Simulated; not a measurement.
# Hg4Yb2H2, BLYP: a self-consistent calculation at fixed positions

Program: an electronic-structure code (development build), plane waves with its own PAW datasets. The cell is a known structure type with other elements put in, then strained and with its atoms displaced. It was generated, and needn't be a real material.

## Input

Lengths are in Å, energies in eV and positions fractional. Keys for the starting density, mixing and convergence are left out.

```yaml
crystal:
  lattice:
    - [7.120282, -0.02196, -0.074243]
    - [-0.013393, 4.356165, -0.009048]
    - [-1.762872, -0.004906, 4.900248]
  atoms:
    - { symbol: Hg, position: [0.567858, 0.740937, 0.741135] }
    - { symbol: Hg, position: [0.436898, 0.24517, 0.256743] }
    - { symbol: Yb, position: [0.19213, 0.758912, 0.320499] }
    - { symbol: Yb, position: [0.807247, 0.257367, 0.672854] }
    - { symbol: Hg, position: [0.057666, 0.747553, 0.772329] }
    - { symbol: Hg, position: [0.936717, 0.243509, 0.216618] }
    - { symbol: H, position: [0.582463, 0.752356, 0.974374] }
    - { symbol: H, position: [0.426007, 0.245272, 0.031194] }
kpoints:
  mp_grid: { grid: [3, 4, 4], shift: [0.5, 0.0, 0.0] }
magnetization:
  spin_polarized: false
scf:
  occupations: { method: fermi_dirac }
  lower_state_search: "off"
hamiltonian:
  pseudopotentials: { kind: paw }
  xc: blyp
basis:
  ecutwfc: 420
```

## Result

- Free energy: -83019.6010 eV per cell, -10377.4501 eV per atom (its zero depends on the PAW datasets)
- Energy extrapolated to zero smearing: -83019.4956 eV per cell
- Valence electrons: 130
- k-points at the start of the run: 26
- Spin: not polarised

Electrons near each atom are the smooth valence density's integral over a sphere (radii in Å: Hg 1.40, Yb 1.40, H 0.66). The spheres may overlap, only waves up to 11 Å⁻¹ are summed, and the values aren't ionic charges.

| Atom | Electrons |
|---|---|
| Hg 1 | 19.22 |
| Hg 2 | 19.24 |
| Yb 3 | 22.36 |
| Yb 4 | 22.39 |
| Hg 5 | 18.85 |
| Hg 6 | 18.84 |
| H 7 | 1.38 |
| H 8 | 1.50 |

Long-wave Fourier components of the smooth valence density, as its integral over the cell times exp(-iG·r), in electrons:

| h k l | d, Å | Re | Im |
|---|---|---|---|
| 1 0 0 | 6.675 | 14.3 | 1.16 |
| 0 0 1 | 4.882 | -12.3 | -0.21 |
| 1 0 -1 | 4.821 | 34.0 | -0.71 |
| 0 1 0 | 4.356 | 0.21 | -0.01 |
| 1 -1 0 | 3.660 | -31.8 | -2.41 |
| 1 1 0 | 3.636 | 33.1 | -1.49 |
| 1 0 1 | 3.414 | -31.7 | 0.09 |
| 2 0 -1 | 3.352 | -2.68 | 0.18 |
| 2 0 0 | 3.337 | 12.7 | 0.00 |
| 0 1 -1 | 3.257 | 22.2 | 3.05 |
| 0 1 1 | 3.243 | -21.9 | -3.92 |
| 1 -1 -1 | 3.234 | 23.6 | 0.45 |
| 1 1 -1 | 3.230 | -23.9 | 1.52 |
| 1 -1 1 | 2.696 | 1.87 | 1.76 |

This state isn't known to be the ground state.
